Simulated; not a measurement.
# Y2Rh2Al2, a composed functional: a self-consistent calculation at fixed positions

Program: an electronic-structure code (development build), plane waves with its own PAW datasets. The cell is a known structure type with other elements put in, at an estimated volume. It was generated, and needn't be a real material.

## Input

Lengths are in Å, energies in eV and positions fractional. Keys for the starting density, mixing and convergence are left out.

```yaml
crystal:
  lattice:
    - [3.94575989, 0.0, 0.0]
    - [1.97287995, -5.08514412, 0.0]
    - [0.0, 0.0, -5.61567373]
  atoms:
    - { symbol: "Y", position: [0.3099, 0.3802, 0.75] }
    - { symbol: "Y", position: [0.6901, 0.6198, 0.25] }
    - { symbol: Rh, position: [0.6058, 0.7884, 0.75] }
    - { symbol: Rh, position: [0.3942, 0.2116, 0.25] }
    - { symbol: Al, position: [0.0, 0.0, 0.0] }
    - { symbol: Al, position: [0.0, 0.0, 0.5] }
kpoints:
  mp_grid: { grid: [5, 4, 3], shift: [0.5, 0.5, 0.5] }
magnetization:
  spin_polarized: false
scf:
  occupations: { method: fermi_dirac }
  lower_state_search: "off"
hamiltonian:
  pseudopotentials: { kind: paw }
  xc: { exchange: pbe, correlation: lda }
basis:
  ecutwfc: 420
```

## Result

- Free energy: -21797.1467 eV per cell, -3632.8578 eV per atom (its zero depends on the PAW datasets)
- Energy extrapolated to zero smearing: -21797.0917 eV per cell
- Valence electrons: 62
- k-points at the start of the run: 20
- Spin: not polarised

Electrons near each atom are the smooth valence density's integral over a sphere (radii in Å: Y 1.40, Rh 1.40, Al 1.40). The spheres may overlap, only waves up to 11 Å⁻¹ are summed, and the values aren't ionic charges.

| Atom | Electrons |
|---|---|
| Y 1 | 9.01 |
| Y 2 | 9.01 |
| Rh 3 | 16.46 |
| Rh 4 | 16.46 |
| Al 5 | 2.28 |
| Al 6 | 2.28 |

Long-wave Fourier components of the smooth valence density, as its integral over the cell times exp(-iG·r), in electrons:

| h k l | d, Å | Re | Im |
|---|---|---|---|
| 0 1 0 | 5.085 | -1.55 | 0.00 |
| 0 1 1 | 3.769 | -15.5 | 0.00 |
| 0 1 -1 | 3.769 | 15.5 | 0.00 |
| 1 0 0 | 3.679 | -22.4 | 0.00 |
| 1 1 0 | 3.679 | -22.4 | 0.00 |
| 1 0 1 | 3.077 | -3.53 | 0.00 |
| 1 0 -1 | 3.077 | 3.53 | 0.00 |
| 1 1 1 | 3.077 | 3.53 | 0.00 |
| 1 1 -1 | 3.077 | -3.53 | 0.00 |
| 0 0 2 | 2.808 | -29.3 | 0.00 |
| 1 2 0 | 2.571 | 16.0 | 0.00 |
| 1 -1 0 | 2.571 | 16.0 | 0.00 |
| 0 2 0 | 2.543 | -15.4 | 0.00 |
| 0 1 2 | 2.458 | 1.99 | 0.00 |

This state isn't known to be the ground state.
